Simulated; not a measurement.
# O4I2Bi2Ba2, a composed functional: a self-consistent calculation at fixed positions

Program: an electronic-structure code (development build), plane waves with its own PAW datasets. The cell is strained, with displaced atoms. It was generated, and needn't be a real material.

## Input

Lengths are in Å, energies in eV and positions fractional. Keys for the starting density, mixing and convergence are left out.

```yaml
crystal:
  lattice:
    - [6.096062, -0.049738, 0.05148]
    - [3.105679, -6.993501, 0.041904]
    - [-0.049539, 0.01342, -5.722567]
  atoms:
    - { symbol: O, position: [0.258707, 0.005207, 0.992447] }
    - { symbol: O, position: [0.745174, 0.001049, 0.49039] }
    - { symbol: O, position: [0.747205, 0.003835, 0.994917] }
    - { symbol: O, position: [0.242928, 0.001214, 0.516623] }
    - { symbol: I, position: [0.746364, 0.509652, 0.754875] }
    - { symbol: I, position: [0.255385, 0.496592, 0.252671] }
    - { symbol: Bi, position: [0.063771, 0.860535, 0.743164] }
    - { symbol: Bi, position: [0.920337, 0.143271, 0.252961] }
    - { symbol: Ba, position: [0.40809, 0.210623, 0.745437] }
    - { symbol: Ba, position: [0.61349, 0.793514, 0.242809] }
kpoints:
  mp_grid: { grid: [3, 3, 3], shift: [0.0, 0.0, 0.5] }
magnetization:
  spin_polarized: false
scf:
  occupations: { method: gaussian, width: 0.2027 }
  lower_state_search: "off"
hamiltonian:
  pseudopotentials: { kind: paw }
  xc: { exchange: { slater: 0.59, pbe: 0.41 }, correlation: pbe }
basis:
  ecutwfc: 420
```

## Result

- Free energy: -52932.2691 eV per cell, -5293.2269 eV per atom (its zero depends on the PAW datasets)
- Energy extrapolated to zero smearing: -52932.2691 eV per cell
- Valence electrons: 108
- k-points at the start of the run: 14
- Spin: not polarised

Electrons near each atom are the smooth valence density's integral over a sphere (radii in Å: O 0.95, I 1.40, Bi 1.40, Ba 1.40). The spheres may overlap, only waves up to 11 Å⁻¹ are summed, and the values aren't ionic charges.

| Atom | Electrons |
|---|---|
| O 1 | 5.53 |
| O 2 | 5.60 |
| O 3 | 5.59 |
| O 4 | 5.56 |
| I 5 | 15.10 |
| I 6 | 15.10 |
| Bi 7 | 12.67 |
| Bi 8 | 12.63 |
| Ba 9 | 7.45 |
| Ba 10 | 7.43 |

Long-wave Fourier components of the smooth valence density, as the integral over the cell of the density times exp(-iG·r), in electrons:

| h k l | d, Å | Re | Im |
|---|---|---|---|
| 0 1 0 | 6.968 | 13.0 | -0.06 |
| 0 0 1 | 5.722 | -0.36 | 0.71 |
| 1 1 0 | 5.618 | 9.82 | 1.70 |
| 1 0 0 | 5.551 | 9.09 | 1.78 |
| 0 1 -1 | 4.432 | 5.77 | -0.71 |
| 0 1 1 | 4.412 | -6.80 | 0.74 |
| 1 1 -1 | 4.044 | -12.0 | -0.54 |
| 1 0 -1 | 4.012 | 7.89 | 0.73 |
| 1 1 1 | 3.974 | 9.72 | -1.39 |
| 1 0 1 | 3.957 | -9.97 | 1.03 |
| 1 2 0 | 3.724 | 9.16 | -0.28 |
| 1 -1 0 | 3.666 | 9.14 | 0.06 |
| 0 2 0 | 3.484 | 30.8 | -1.30 |
| 1 2 -1 | 3.141 | 42.4 | -1.10 |

This state isn't known to be the ground state.
